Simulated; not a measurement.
# Zn12Ho4, r2SCAN: a self-consistent calculation at fixed positions

Program: an electronic-structure code (development build), plane waves with its own PAW datasets. The cell is strained, with displaced atoms. It was generated, and needn't be a real material.

## Input

Lengths are in Å, energies in eV and positions fractional. Keys for the starting density, mixing and convergence are left out.

```yaml
crystal:
  lattice:
    - [6.68141, 0.006612, -0.023968]
    - [0.00431, 4.36983, -0.006403]
    - [-0.039364, -0.016131, 10.887582]
  atoms:
    - { symbol: Zn, position: [0.91847, 0.233797, 0.852137] }
    - { symbol: Zn, position: [0.549841, 0.750623, 0.356293] }
    - { symbol: Zn, position: [0.397276, 0.310448, 0.632946] }
    - { symbol: Zn, position: [0.026493, 0.734792, 0.172343] }
    - { symbol: Zn, position: [0.221014, 0.216757, 0.061352] }
    - { symbol: Zn, position: [0.322292, 0.730752, 0.533594] }
    - { symbol: Zn, position: [0.746892, 0.266357, 0.464309] }
    - { symbol: Zn, position: [0.762194, 0.800524, 0.943204] }
    - { symbol: Zn, position: [0.560712, 0.207623, 0.922152] }
    - { symbol: Zn, position: [0.981453, 0.784108, 0.395228] }
    - { symbol: Zn, position: [0.059586, 0.30358, 0.61659] }
    - { symbol: Zn, position: [0.477979, 0.760788, 0.086612] }
    - { symbol: Ho, position: [0.286836, 0.286257, 0.331566] }
    - { symbol: Ho, position: [0.211632, 0.830787, 0.847791] }
    - { symbol: Ho, position: [0.8044, 0.278977, 0.164365] }
    - { symbol: Ho, position: [0.721518, 0.710967, 0.67116] }
kpoints:
  mp_grid: { grid: [3, 4, 2], shift: [0.0, 0.5, 0.0] }
magnetization:
  spin_polarized: false
scf:
  occupations: { method: fermi_dirac, width: 0.0165 }
  lower_state_search: standard
hamiltonian:
  pseudopotentials: { kind: paw }
  xc: r2scan
basis:
  ecutwfc: 500
```

## Result

- Free energy: -85220.4465 eV per cell, -5326.2779 eV per atom (its zero depends on the PAW datasets)
- Energy extrapolated to zero smearing: -85220.3784 eV per cell
- Valence electrons: 228
- k-points at the start of the run: 12
- Spin: not polarised

Electrons near each atom are the smooth valence density's integral over a sphere (radii in Å: Zn 1.40, Ho 1.40). The spheres may overlap, only waves up to 11 Å⁻¹ are summed, and the values aren't ionic charges.

| Atom | Electrons |
|---|---|
| Zn 1 | 11.42 |
| Zn 2 | 11.30 |
| Zn 3 | 11.52 |
| Zn 4 | 11.42 |
| Zn 5 | 11.27 |
| Zn 6 | 11.51 |
| Zn 7 | 11.21 |
| Zn 8 | 11.53 |
| Zn 9 | 11.38 |
| Zn 10 | 11.21 |
| Zn 11 | 11.32 |
| Zn 12 | 11.24 |
| Ho 13 | 18.90 |
| Ho 14 | 18.88 |
| Ho 15 | 18.95 |
| Ho 16 | 18.87 |

Long-wave Fourier components of the smooth valence density, as the integral over the cell of the density times exp(-iG·r), in electrons:

| h k l | d, Å | Re | Im |
|---|---|---|---|
| 0 0 1 | 10.887 | 1.22 | -2.50 |
| 1 0 0 | 6.681 | 2.19 | 1.10 |
| 1 0 -1 | 5.713 | 8.54 | 8.33 |
| 1 0 1 | 5.676 | 2.55 | 5.28 |
| 0 0 2 | 5.444 | 3.52 | 1.51 |
| 0 1 0 | 4.370 | -1.26 | -0.86 |
| 1 0 -2 | 4.235 | -24.4 | 0.17 |
| 1 0 2 | 4.205 | -3.27 | -1.19 |
| 0 1 -1 | 4.059 | 30.7 | -7.07 |
| 0 1 1 | 4.051 | 8.59 | 3.46 |
| 1 1 0 | 3.660 | -1.56 | -11.0 |
| 1 -1 0 | 3.654 | 6.12 | 2.73 |
| 0 0 3 | 3.629 | 1.37 | 6.83 |
| 1 1 -1 | 3.476 | -1.11 | -5.33 |

This state isn't known to be the ground state. Spin polarisation was switched off, and a magnetic state may lie much lower.
